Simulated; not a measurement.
# F6CdTi, PBE: a self-consistent calculation at fixed positions

Program: an electronic-structure code (development build), plane waves with its own PAW datasets. The cell matches entry 1527894 of the Crystallography Open Database, at 1.004 times its volume per atom.

## Input

Lengths are in Å, energies in eV and positions fractional. Keys for the starting density, mixing and convergence are left out.

```yaml
crystal:
  lattice:
    - [5.368096, 0.0, 0.0]
    - [-2.684048, 4.648911, 0.0]
    - [-2.684048, 1.549637, 4.737144]
  atoms:
    - { symbol: F, position: [0.385, 0.96, 0.21] }
    - { symbol: F, position: [0.04, 0.215, 0.21] }
    - { symbol: F, position: [0.785, 0.615, 0.21] }
    - { symbol: F, position: [0.615, 0.04, 0.79] }
    - { symbol: F, position: [0.96, 0.785, 0.79] }
    - { symbol: F, position: [0.215, 0.385, 0.79] }
    - { symbol: Cd, position: [0.0, 0.0, 0.0] }
    - { symbol: Ti, position: [0.5, 0.5, 0.5] }
kpoints:
  mp_grid: { grid: [4, 4, 4], shift: [0.0, 0.0, 0.0] }
magnetization:
  spin_polarized: false
scf:
  occupations: { method: fermi_dirac }
  lower_state_search: "off"
hamiltonian:
  pseudopotentials: { kind: paw }
  xc: pbe
basis:
  ecutwfc: 420
```

## Result

- Free energy: -15599.8425 eV per cell, -1949.9803 eV per atom (its zero depends on the PAW datasets)
- Energy extrapolated to zero smearing: -15599.7503 eV per cell
- Valence electrons: 74
- k-points at the start of the run: 14
- Spin: not polarised

Electrons near each atom are the smooth valence density's integral over a sphere (radii in Å: F 0.96, Cd 1.40, Ti 1.40). The spheres may overlap, only waves up to 11 Å⁻¹ are summed, and the values aren't ionic charges.

| Atom | Electrons |
|---|---|
| F 1 | 6.69 |
| F 2 | 6.69 |
| F 3 | 6.69 |
| F 4 | 6.69 |
| F 5 | 6.69 |
| F 6 | 6.69 |
| Cd 7 | 20.27 |
| Ti 8 | 9.96 |

Long-wave Fourier components of the smooth valence density, as its integral over the cell times exp(-iG·r), in electrons:

| h k l | d, Å | Re | Im |
|---|---|---|---|
| 0 0 1 | 4.737 | 17.0 | 0.00 |
| 0 1 0 | 4.418 | 12.9 | 0.00 |
| 1 0 0 | 4.418 | 12.9 | 0.00 |
| 1 -1 -1 | 4.418 | 12.9 | 0.00 |
| 0 1 1 | 3.890 | 24.0 | 0.00 |
| 1 0 -1 | 3.890 | 24.0 | 0.00 |
| 1 -1 0 | 3.890 | 24.0 | 0.00 |
| 0 1 -1 | 2.823 | 21.4 | 0.00 |
| 1 0 1 | 2.823 | 21.4 | 0.00 |
| 1 -1 -2 | 2.823 | 21.4 | 0.00 |
| 1 1 0 | 2.684 | 4.52 | 0.00 |
| 1 -2 -1 | 2.684 | 4.52 | 0.00 |
| 2 -1 -1 | 2.684 | 4.52 | 0.00 |
| 0 1 2 | 2.425 | 1.44 | 0.00 |

This state isn't known to be the ground state.
